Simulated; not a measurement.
# MnNbF6, PBE: a self-consistent calculation at fixed positions

Program: an electronic-structure code (development build), plane waves with its own PAW datasets. The cell is strained, with displaced atoms. It was generated, and needn't be a real material. It carries a charge of -1 e.

## Input

Lengths are in Å, energies in eV and positions fractional. Keys for the starting density, mixing and convergence are left out.

```yaml
crystal:
  lattice:
    - [5.456831, -0.033009, 0.033526]
    - [-2.757002, 4.663951, -0.015777]
    - [0.04894, -3.097279, 4.832865]
  atoms:
    - { symbol: Mn, position: [0.502949, 0.004276, 0.494284] }
    - { symbol: Nb, position: [0.001881, 0.017586, 0.998888] }
    - { symbol: F, position: [0.340742, 0.492757, 0.241488] }
    - { symbol: F, position: [0.759509, 0.091985, 0.233439] }
    - { symbol: F, position: [0.15138, 0.905594, 0.234206] }
    - { symbol: F, position: [0.649956, 0.51051, 0.74309] }
    - { symbol: F, position: [0.227941, 0.89186, 0.752698] }
    - { symbol: F, position: [0.868124, 0.116004, 0.760415] }
kpoints:
  mp_grid: { grid: [4, 5, 4], shift: [0.0, 0.5, 0.0] }
magnetization:
  spin_polarized: false
scf:
  occupations: { method: fermi_dirac }
hamiltonian:
  pseudopotentials: { kind: paw }
  xc: pbe
total_charge: -1
basis:
  ecutwfc: 420
```

## Result

- Free energy: -13297.3111 eV per cell, -1662.1639 eV per atom (its zero depends on the PAW datasets)
- Energy extrapolated to zero smearing: -13297.1681 eV per cell
- Valence electrons: 71
- k-points at the start of the run: 42
- Spin: not polarised

Electrons near each atom are the smooth valence density's integral over a sphere (radii in Å: Mn 1.40, Nb 1.40, F 0.96). The spheres may overlap, only waves up to 11 Å⁻¹ are summed, and the values aren't ionic charges.

| Atom | Electrons |
|---|---|
| Mn 1 | 14.46 |
| Nb 2 | 12.10 |
| F 3 | 6.77 |
| F 4 | 6.78 |
| F 5 | 6.74 |
| F 6 | 6.74 |
| F 7 | 6.75 |
| F 8 | 6.76 |

Long-wave Fourier components of the smooth valence density, as the integral over the cell of the density times exp(-iG·r), in electrons:

| h k l | d, Å | Re | Im |
|---|---|---|---|
| 0 0 1 | 4.833 | -1.23 | -0.30 |
| 1 -1 0 | 4.484 | -1.69 | 1.13 |
| 1 0 0 | 4.468 | -1.16 | -0.54 |
| 0 1 -1 | 4.425 | -1.51 | 0.35 |
| 1 -1 1 | 3.981 | 28.1 | 2.33 |
| 0 1 0 | 3.913 | 27.5 | -1.25 |
| 1 0 -1 | 3.913 | 28.3 | -1.72 |
| 1 0 1 | 2.881 | 10.7 | 0.67 |
| 1 -1 -1 | 2.863 | 9.28 | 0.81 |
| 0 1 -2 | 2.857 | 9.92 | -1.72 |
| 2 -1 0 | 2.728 | 1.79 | 0.82 |
| 1 -2 1 | 2.708 | 2.67 | 0.35 |
| 1 1 -1 | 2.680 | 2.74 | -2.11 |
| 1 -1 2 | 2.484 | -5.53 | -0.55 |

This state isn't known to be the ground state. Spin polarisation was switched off, and a magnetic state may lie much lower.
